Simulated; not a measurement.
# MnF3, PBE +U: a self-consistent calculation at fixed positions

Program: an electronic-structure code (development build), plane waves with its own PAW datasets. The cell is a known structure type with other elements put in, at an estimated volume. It was generated, and needn't be a real material.

## Input

Lengths are in Å, energies in eV and positions fractional. Keys for the starting density, mixing and convergence are left out.

```yaml
crystal:
  lattice:
    - [3.84944225, 0.0, 0.0]
    - [0.0, 3.84944225, 0.0]
    - [0.0, 0.0, 3.84944225]
  atoms:
    - { symbol: Mn, position: [0.0, 0.0, 0.0], spin: 4.0 }
    - { symbol: F, position: [0.5, 0.0, 0.0] }
    - { symbol: F, position: [0.0, 0.5, 0.0] }
    - { symbol: F, position: [0.0, 0.0, 0.5] }
kpoints:
  mp_grid: { grid: [5, 5, 5], shift: [0.0, 0.0, 0.0] }
magnetization:
  spin_polarized: true
scf:
  occupations: { method: gaussian, width: 0.0267 }
  lower_state_search: "off"
hamiltonian:
  pseudopotentials: { kind: paw }
  xc: pbe
  hubbard:
    projectors: all-electron-ortho-atomic
    sites: [{ species: Mn, l: d, u_eff: 4.22 }]
basis:
  ecutwfc: 420
```

## Result

- Free energy: -6323.5058 eV per cell, -1580.8765 eV per atom (its zero depends on the PAW datasets)
- Energy extrapolated to zero smearing: -6323.5057 eV per cell
- Valence electrons: 36
- k-points at the start of the run: 10
- Spin: collinear
- Total spin moment of the cell: about 4.0 μB

Electrons near each atom are the smooth valence density's integral over a sphere (radii in Å: Mn 1.40, F 0.96). The spheres may overlap, only waves up to 11 Å⁻¹ are summed, and the values aren't ionic charges. The spin moments are the program's own, from other spheres that don't overlap.

| Atom | Electrons | Spin moment, μB |
|---|---|---|
| Mn 1 | 15.02 | 3.50 |
| F 2 | 6.74 | -0.02 |
| F 3 | 6.74 | -0.02 |
| F 4 | 6.74 | -0.02 |

Eigenvalues of the Hubbard occupation matrices (spin up; spin down):

- Mn 1 3d: 0.72 0.72 0.99 0.99 0.99; 0.06 0.06 0.06 0.14 0.14

Long-wave Fourier components of the smooth valence density, as the integral over the cell of the density times exp(-iG·r), in electrons:

| h k l | d, Å | Re | Im |
|---|---|---|---|
| 0 0 1 | 3.849 | 17.4 | 0.00 |
| 0 1 0 | 3.849 | 17.4 | 0.00 |
| 1 0 0 | 3.849 | 17.4 | 0.00 |
| 0 1 1 | 2.722 | 4.36 | 0.00 |
| 0 1 -1 | 2.722 | 4.36 | 0.00 |
| 1 0 1 | 2.722 | 4.36 | 0.00 |
| 1 0 -1 | 2.722 | 4.36 | 0.00 |
| 1 1 0 | 2.722 | 4.36 | 0.00 |
| 1 -1 0 | 2.722 | 4.36 | 0.00 |
| 1 1 1 | 2.223 | -5.01 | 0.00 |
| 1 1 -1 | 2.223 | -5.01 | 0.00 |
| 1 -1 1 | 2.223 | -5.01 | 0.00 |
| 1 -1 -1 | 2.223 | -5.01 | 0.00 |
| 0 0 2 | 1.925 | 18.7 | 0.00 |

This state isn't known to be the ground state.
